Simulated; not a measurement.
# P2Ba3O8, r2SCAN: a self-consistent calculation at fixed positions

Program: an electronic-structure code (development build), plane waves with its own PAW datasets. The cell is disordered. It was generated, and needn't be a real material.

## Input

Lengths are in Å, energies in eV and positions fractional. Keys for the starting density, mixing and convergence are left out.

```yaml
crystal:
  lattice:
    - [5.610068, 0.435072, -0.722665]
    - [-0.010293, 6.140736, -0.730564]
    - [0.826274, -1.038593, 6.307834]
  atoms:
    - { symbol: P, position: [0.565161, 0.870709, 0.312436] }
    - { symbol: P, position: [0.712739, 0.342409, 0.798133] }
    - { symbol: Ba, position: [0.937513, 0.160741, 0.363112] }
    - { symbol: Ba, position: [0.705407, 0.849529, 0.760755] }
    - { symbol: Ba, position: [0.391749, 0.437397, 0.228851] }
    - { symbol: O, position: [0.290022, 0.28997, 0.800589] }
    - { symbol: O, position: [0.396732, 0.143593, 0.527546] }
    - { symbol: O, position: [0.991129, 0.428531, 0.994243] }
    - { symbol: O, position: [0.7273, 0.615366, 0.060972] }
    - { symbol: O, position: [0.096719, 0.071209, 0.733215] }
    - { symbol: O, position: [0.413583, 0.509161, 0.718527] }
    - { symbol: O, position: [0.00283, 0.726471, 0.109723] }
    - { symbol: O, position: [0.210997, 0.845057, 0.50221] }
kpoints:
  mp_grid: { grid: [3, 3, 3], shift: [0.5, 0.5, 0.5] }
magnetization:
  spin_polarized: false
scf:
  occupations: { method: fermi_dirac }
  lower_state_search: "off"
hamiltonian:
  pseudopotentials: { kind: paw }
  xc: r2scan
basis:
  ecutwfc: 500
```

## Result

- Free energy: -23941.1191 eV per cell, -1841.6245 eV per atom (its zero depends on the PAW datasets)
- Energy extrapolated to zero smearing: -23940.9993 eV per cell
- Valence electrons: 88
- k-points at the start of the run: 14
- Spin: not polarised

Electrons near each atom are the smooth valence density's integral over a sphere (radii in Å: P 1.39, Ba 1.40, O 0.95). The spheres may overlap, only waves up to 11 Å⁻¹ are summed, and the values aren't ionic charges.

| Atom | Electrons |
|---|---|
| P 1 | 4.54 |
| P 2 | 4.56 |
| Ba 3 | 7.43 |
| Ba 4 | 7.39 |
| Ba 5 | 7.42 |
| O 6 | 5.35 |
| O 7 | 5.51 |
| O 8 | 5.48 |
| O 9 | 5.58 |
| O 10 | 5.41 |
| O 11 | 5.48 |
| O 12 | 5.42 |
| O 13 | 5.40 |

Long-wave Fourier components of the smooth valence density, as the integral over the cell of the density times exp(-iG·r), in electrons:

| h k l | d, Å | Re | Im |
|---|---|---|---|
| 0 0 1 | 6.195 | 0.21 | 6.55 |
| 0 1 0 | 5.920 | -3.23 | -3.61 |
| 1 0 0 | 5.650 | 0.37 | -4.50 |
| 0 1 -1 | 5.029 | -25.4 | 1.41 |
| 1 1 0 | 4.285 | -3.24 | -0.18 |
| 1 0 1 | 4.206 | 12.1 | 7.07 |
| 1 0 -1 | 4.144 | 4.11 | 15.1 |
| 1 -1 0 | 3.914 | 15.0 | -1.77 |
| 1 1 -1 | 3.883 | -12.4 | 3.69 |
| 0 1 1 | 3.789 | -11.1 | 7.37 |
| 1 -1 1 | 3.642 | 1.41 | 8.38 |
| 1 1 1 | 3.249 | -8.20 | -0.26 |
| 0 1 -2 | 3.121 | -9.19 | -0.02 |
| 0 0 2 | 3.098 | -5.13 | -3.25 |

This state isn't known to be the ground state.
